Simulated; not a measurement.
# Au16Nb8H8Ni, r2SCAN: a self-consistent calculation at fixed positions

Program: an electronic-structure code (development build), plane waves with its own PAW datasets. The cell is a crystal's, with a point defect. It was generated, and needn't be a real material.

## Input

Lengths are in Å, energies in eV and positions fractional. Keys for the starting density, mixing and convergence are left out.

```yaml
crystal:
  lattice:
    - [0.008235, 6.322855, 6.308584]
    - [6.321108, 0.019232, 6.297587]
    - [6.32754, 6.31829, 0.0128]
  atoms:
    - { symbol: Au, position: [0.102142, 0.126423, 0.136905] }
    - { symbol: Au, position: [0.134276, 0.128315, 0.61729] }
    - { symbol: Au, position: [0.130985, 0.629064, 0.113605] }
    - { symbol: Au, position: [0.12607, 0.630196, 0.617108] }
    - { symbol: Au, position: [0.634563, 0.122568, 0.127897] }
    - { symbol: Au, position: [0.623333, 0.119378, 0.631856] }
    - { symbol: Au, position: [0.618382, 0.621801, 0.134529] }
    - { symbol: Au, position: [0.634535, 0.613623, 0.629696] }
    - { symbol: Au, position: [0.376155, 0.386058, 0.375528] }
    - { symbol: Au, position: [0.37699, 0.370016, 0.878023] }
    - { symbol: Au, position: [0.376423, 0.879487, 0.372554] }
    - { symbol: Au, position: [0.385756, 0.870896, 0.872076] }
    - { symbol: Au, position: [0.884604, 0.370734, 0.370278] }
    - { symbol: Au, position: [0.863963, 0.3741, 0.87465] }
    - { symbol: Au, position: [0.877912, 0.886197, 0.369334] }
    - { symbol: Au, position: [0.877136, 0.887517, 0.872304] }
    - { symbol: Nb, position: [0.244495, 0.263955, 0.254291] }
    - { symbol: Nb, position: [0.244386, 0.261331, 0.741104] }
    - { symbol: Nb, position: [0.250799, 0.74213, 0.261619] }
    - { symbol: Nb, position: [0.248007, 0.756466, 0.745127] }
    - { symbol: Nb, position: [0.768074, 0.244696, 0.243422] }
    - { symbol: Nb, position: [0.749549, 0.26274, 0.749375] }
    - { symbol: Nb, position: [0.758537, 0.738565, 0.255757] }
    - { symbol: Nb, position: [0.745478, 0.748706, 0.743011] }
    - { symbol: H, position: [0.999862, 0.00043, 0.00613] }
    - { symbol: H, position: [0.982439, 0.997203, 0.51417] }
    - { symbol: H, position: [0.99588, 0.505081, 0.004331] }
    - { symbol: H, position: [0.991985, 0.504158, 0.510755] }
    - { symbol: H, position: [0.505168, 0.995901, 0.002774] }
    - { symbol: H, position: [0.515285, 0.99322, 0.492856] }
    - { symbol: H, position: [0.501658, 0.51473, 0.996613] }
    - { symbol: H, position: [0.495111, 0.489082, 0.511359] }
    - { symbol: Ni, position: [0.094998, 0.944198, 0.411751] }
kpoints:
  mp_grid: { grid: [3, 3, 3], shift: [0.0, 0.5, 0.0] }
magnetization:
  spin_polarized: false
scf:
  occupations: { method: fermi_dirac }
  lower_state_search: "off"
hamiltonian:
  pseudopotentials: { kind: paw }
  xc: r2scan
total_charge: -1
basis:
  ecutwfc: 500
```

## Result

- Free energy: -253054.1969 eV per cell, -7668.3090 eV per atom (its zero depends on the PAW datasets)
- Energy extrapolated to zero smearing: -253053.9147 eV per cell
- Valence electrons: 435
- k-points at the start of the run: 14
- Spin: not polarised

Electrons near each atom are the smooth valence density's integral over a sphere (radii in Å: Au 1.40, Nb 1.40, H 0.66, Ni 1.38). The spheres may overlap, only waves up to 11 Å⁻¹ are summed, and the values aren't ionic charges.

| Atom | Electrons |
|---|---|
| Au 1 | 18.34 |
| Au 2 | 18.07 |
| Au 3 | 18.05 |
| Au 4 | 18.17 |
| Au 5 | 18.00 |
| Au 6 | 17.99 |
| Au 7 | 18.01 |
| Au 8 | 18.11 |
| Au 9 | 18.07 |
| Au 10 | 18.00 |
| Au 11 | 18.27 |
| Au 12 | 18.01 |
| Au 13 | 18.09 |
| Au 14 | 18.10 |
| Au 15 | 18.16 |
| Au 16 | 17.98 |
| Nb 17 | 11.32 |
| Nb 18 | 11.27 |
| Nb 19 | 11.60 |
| Nb 20 | 11.29 |
| Nb 21 | 11.47 |
| Nb 22 | 11.39 |
| Nb 23 | 11.26 |
| Nb 24 | 11.31 |
| H 25 | 0.45 |
| H 26 | 1.38 |
| H 27 | 0.45 |
| H 28 | 0.46 |
| H 29 | 0.46 |
| H 30 | 0.45 |
| H 31 | 0.46 |
| H 32 | 0.46 |
| Ni 33 | 19.56 |

Long-wave Fourier components of the smooth valence density, as its integral over the cell times exp(-iG·r), in electrons:

| h k l | d, Å | Re | Im |
|---|---|---|---|
| 1 1 1 | 7.301 | -11.6 | -7.22 |
| 1 0 0 | 7.288 | 16.8 | -7.10 |
| 0 0 1 | 7.281 | -17.7 | -10.8 |
| 0 1 0 | 7.271 | 14.3 | 4.06 |
| 0 1 1 | 6.320 | -11.1 | -14.1 |
| 1 0 1 | 6.311 | -18.9 | 0.30 |
| 1 1 0 | 6.297 | 23.5 | -5.03 |
| 1 1 2 | 4.471 | 10.1 | 19.5 |
| 2 1 1 | 4.466 | -14.8 | 9.38 |
| 1 2 1 | 4.461 | -12.4 | -11.4 |
| 1 -1 0 | 4.461 | 8.92 | -5.93 |
| 1 0 -1 | 4.460 | -6.55 | 24.3 |
| 0 1 -1 | 4.449 | -15.2 | 2.49 |
| 1 2 2 | 3.813 | 2.21 | 11.9 |

This state isn't known to be the ground state.
